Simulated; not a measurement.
# Fe2C2O6, PBE: a self-consistent calculation at fixed positions

Program: an electronic-structure code (development build), plane waves with its own PAW datasets. The cell is strained, with displaced atoms. It was generated, and needn't be a real material.

## Input

Lengths are in Å, energies in eV and positions fractional. Keys for the starting density, mixing and convergence are left out.

```yaml
crystal:
  lattice:
    - [4.377218, -0.000163, 0.008176]
    - [-2.188751, 3.850822, -0.008397]
    - [-2.180701, 1.278818, 4.283315]
  atoms:
    - { symbol: Fe, position: [0.017344, 0.994862, 0.006964] }
    - { symbol: Fe, position: [0.497341, 0.510539, 0.497116] }
    - { symbol: C, position: [0.260777, 0.747476, 0.749472] }
    - { symbol: C, position: [0.751898, 0.270069, 0.250736] }
    - { symbol: O, position: [0.53708, 0.786599, 0.741262] }
    - { symbol: O, position: [0.218028, 0.025207, 0.711523] }
    - { symbol: O, position: [0.964754, 0.45233, 0.764598] }
    - { symbol: O, position: [0.46218, 0.242907, 0.25482] }
    - { symbol: O, position: [0.758031, 0.958001, 0.256822] }
    - { symbol: O, position: [0.092783, 0.551009, 0.267075] }
kpoints:
  mp_grid: { grid: [5, 5, 4], shift: [0.5, 0.0, 0.5] }
magnetization:
  spin_polarized: false
scf:
  occupations: { method: fermi_dirac, width: 0.0275 }
  lower_state_search: "off"
hamiltonian:
  pseudopotentials: { kind: paw }
  xc: pbe
basis:
  ecutwfc: 420
```

## Result

- Free energy: -12859.6083 eV per cell, -1285.9608 eV per atom (its zero depends on the PAW datasets)
- Energy extrapolated to zero smearing: -12859.6083 eV per cell
- Valence electrons: 76
- k-points at the start of the run: 50
- Spin: not polarised

Electrons near each atom are the smooth valence density's integral over a sphere (radii in Å: Fe 1.40, C 1.06, O 0.95). The spheres may overlap, only waves up to 11 Å⁻¹ are summed, and the values aren't ionic charges.

| Atom | Electrons |
|---|---|
| Fe 1 | 17.02 |
| Fe 2 | 17.44 |
| C 3 | 6.68 |
| C 4 | 5.61 |
| O 5 | 6.27 |
| O 6 | 6.11 |
| O 7 | 6.02 |
| O 8 | 6.14 |
| O 9 | 5.94 |
| O 10 | 6.03 |

Long-wave Fourier components of the smooth valence density, as its integral over the cell times exp(-iG·r), in electrons:

| h k l | d, Å | Re | Im |
|---|---|---|---|
| 0 0 1 | 4.289 | -1.99 | -0.92 |
| 0 1 0 | 3.691 | 1.27 | 1.75 |
| 1 0 0 | 3.651 | 0.41 | -3.11 |
| 1 -1 -1 | 3.645 | -0.34 | -0.43 |
| 0 1 1 | 3.301 | 13.8 | 0.04 |
| 1 -1 0 | 3.282 | 14.2 | 0.97 |
| 1 0 -1 | 3.272 | 16.2 | -0.71 |
| 0 1 -1 | 2.471 | 25.9 | -1.13 |
| 1 0 1 | 2.459 | 26.0 | 0.77 |
| 1 -1 -2 | 2.451 | 29.0 | 0.15 |
| 1 -2 -1 | 2.215 | 13.2 | 1.08 |
| 1 1 0 | 2.214 | 13.0 | -0.32 |
| 2 -1 -1 | 2.189 | 9.27 | -0.92 |
| 0 0 2 | 2.144 | -3.83 | -0.59 |

This state isn't known to be the ground state.
